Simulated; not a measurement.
# Pd4F8, a composed functional: a self-consistent calculation at fixed positions

Program: an electronic-structure code (development build), plane waves with its own PAW datasets. The cell is a slab in vacuum. It was generated, and needn't be a real material.

## Input

Lengths are in Å, energies in eV and positions fractional. Keys for the starting density, mixing and convergence are left out.

```yaml
crystal:
  lattice:
    - [5.440617, 0.0, 0.0]
    - [-0.5179, -7.766202, 0.0]
    - [0.0, 0.0, 11.330866]
  atoms:
    - { symbol: Pd, position: [0.009869, 0.631065, 0.242612] }
    - { symbol: Pd, position: [0.496541, 0.373722, 0.065989] }
    - { symbol: Pd, position: [0.499383, 0.846158, 0.09179] }
    - { symbol: Pd, position: [0.999066, 0.113003, 0.245913] }
    - { symbol: F, position: [0.307324, 0.143906, 0.140713] }
    - { symbol: F, position: [0.164905, 0.704337, 0.08509] }
    - { symbol: F, position: [0.840031, 0.371905, 0.195588] }
    - { symbol: F, position: [0.647867, 0.780497, 0.256082] }
    - { symbol: F, position: [0.681716, 0.64615, 0.022731] }
    - { symbol: F, position: [0.840785, 0.04402, 0.087603] }
    - { symbol: F, position: [0.202192, 0.856127, 0.303786] }
    - { symbol: F, position: [0.318026, 0.469311, 0.242545] }
kpoints:
  mp_grid: { grid: [4, 3, 1], shift: [0.5, 0.5, 0.0] }
magnetization:
  spin_polarized: false
scf:
  occupations: { method: fermi_dirac, width: 0.0509 }
  lower_state_search: "off"
hamiltonian:
  pseudopotentials: { kind: paw }
  xc:
    exchange: { pbe: { weight: 1.0, kappa: 0.798, mu: 0.1929 } }
    correlation: pbe
basis:
  ecutwfc: 420
```

## Result

- Free energy: -34242.3810 eV per cell, -2853.5318 eV per atom (its zero depends on the PAW datasets)
- Energy extrapolated to zero smearing: -34242.3060 eV per cell
- Valence electrons: 128
- k-points at the start of the run: 6
- Spin: not polarised

Electrons near each atom are the smooth valence density's integral over a sphere (radii in Å: Pd 1.40, F 0.96). The spheres may overlap, only waves up to 11 Å⁻¹ are summed, and the values aren't ionic charges.

| Atom | Electrons |
|---|---|
| Pd 1 | 16.88 |
| Pd 2 | 16.71 |
| Pd 3 | 16.89 |
| Pd 4 | 16.86 |
| F 5 | 6.61 |
| F 6 | 6.63 |
| F 7 | 6.58 |
| F 8 | 6.58 |
| F 9 | 6.60 |
| F 10 | 6.60 |
| F 11 | 6.58 |
| F 12 | 6.57 |

Long-wave Fourier components of the smooth valence density, as the integral over the cell of the density times exp(-iG·r), in electrons:

| h k l | d, Å | Re | Im |
|---|---|---|---|
| 0 0 1 | 11.331 | 54.7 | -91.3 |
| 0 1 0 | 7.766 | -2.14 | 13.8 |
| 0 1 1 | 6.406 | 4.85 | 2.10 |
| 0 1 -1 | 6.406 | -12.2 | 3.97 |
| 0 0 2 | 5.665 | -26.4 | -48.0 |
| 1 0 0 | 5.429 | 0.54 | -2.97 |
| 1 0 1 | 4.896 | -28.8 | -10.3 |
| 1 0 -1 | 4.896 | -16.3 | 20.2 |
| 1 -1 0 | 4.595 | 6.06 | 2.40 |
| 0 1 2 | 4.577 | -4.62 | -1.01 |
| 0 1 -2 | 4.577 | 0.77 | -0.27 |
| 1 1 0 | 4.316 | 6.91 | -3.17 |
| 1 -1 1 | 4.258 | 9.56 | 0.67 |
| 1 -1 -1 | 4.258 | 2.31 | 1.01 |

This state isn't known to be the ground state.
